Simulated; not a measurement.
# K3SnCl6, r2SCAN: a self-consistent calculation at fixed positions

Program: an electronic-structure code (development build), plane waves with its own PAW datasets. The cell is a known structure type with other elements put in, at an estimated volume. It was generated, and needn't be a real material.

## Input

Lengths are in Å, energies in eV and positions fractional. Keys for the starting density, mixing and convergence are left out.

```yaml
crystal:
  lattice:
    - [0.0, 5.056725, 5.056725]
    - [5.056725, 0.0, 5.056725]
    - [5.056725, 5.056725, 0.0]
  atoms:
    - { symbol: K, position: [0.25, 0.25, 0.25] }
    - { symbol: K, position: [0.75, 0.75, 0.75] }
    - { symbol: K, position: [0.0, 0.0, 0.0] }
    - { symbol: Sn, position: [0.5, 0.5, 0.5] }
    - { symbol: Cl, position: [0.7098, 0.2902, 0.2902] }
    - { symbol: Cl, position: [0.2902, 0.7098, 0.2902] }
    - { symbol: Cl, position: [0.2902, 0.7098, 0.7098] }
    - { symbol: Cl, position: [0.7098, 0.2902, 0.7098] }
    - { symbol: Cl, position: [0.2902, 0.2902, 0.7098] }
    - { symbol: Cl, position: [0.7098, 0.7098, 0.2902] }
kpoints:
  mp_grid: { grid: [3, 3, 3], shift: [0.0, 0.0, 0.0] }
magnetization:
  spin_polarized: false
scf:
  occupations: { method: fermi_dirac }
  lower_state_search: "off"
hamiltonian:
  pseudopotentials: { kind: paw }
  xc: r2scan
basis:
  ecutwfc: 500
```

## Result

- Free energy: -17174.7039 eV per cell, -1717.4704 eV per atom (its zero depends on the PAW datasets)
- Energy extrapolated to zero smearing: -17174.6348 eV per cell
- Valence electrons: 83
- k-points at the start of the run: 4
- Spin: not polarised

Electrons near each atom are the smooth valence density's integral over a sphere (radii in Å: K 1.40, Sn 1.40, Cl 1.28). The spheres may overlap, only waves up to 11 Å⁻¹ are summed, and the values aren't ionic charges.

| Atom | Electrons |
|---|---|
| K 1 | 7.79 |
| K 2 | 7.79 |
| K 3 | 7.90 |
| Sn 4 | 13.96 |
| Cl 5 | 6.51 |
| Cl 6 | 6.51 |
| Cl 7 | 6.51 |
| Cl 8 | 6.51 |
| Cl 9 | 6.51 |
| Cl 10 | 6.51 |

Long-wave Fourier components of the smooth valence density, as its integral over the cell times exp(-iG·r), in electrons:

| h k l | d, Å | Re | Im |
|---|---|---|---|
| 0 0 1 | 5.839 | -13.1 | 0.00 |
| 0 1 0 | 5.839 | -13.1 | 0.00 |
| 1 0 0 | 5.839 | -13.1 | 0.00 |
| 1 1 1 | 5.839 | -13.1 | 0.00 |
| 0 1 1 | 5.057 | 16.6 | 0.00 |
| 1 0 1 | 5.057 | 16.6 | 0.00 |
| 1 1 0 | 5.057 | 16.6 | 0.00 |
| 0 1 -1 | 3.576 | 19.9 | 0.00 |
| 1 0 -1 | 3.576 | 19.9 | 0.00 |
| 1 1 2 | 3.576 | 19.9 | 0.00 |
| 1 2 1 | 3.576 | 19.9 | 0.00 |
| 1 -1 0 | 3.576 | 19.9 | 0.00 |
| 2 1 1 | 3.576 | 19.9 | 0.00 |
| 0 1 2 | 3.049 | -1.68 | 0.00 |

This state isn't known to be the ground state.
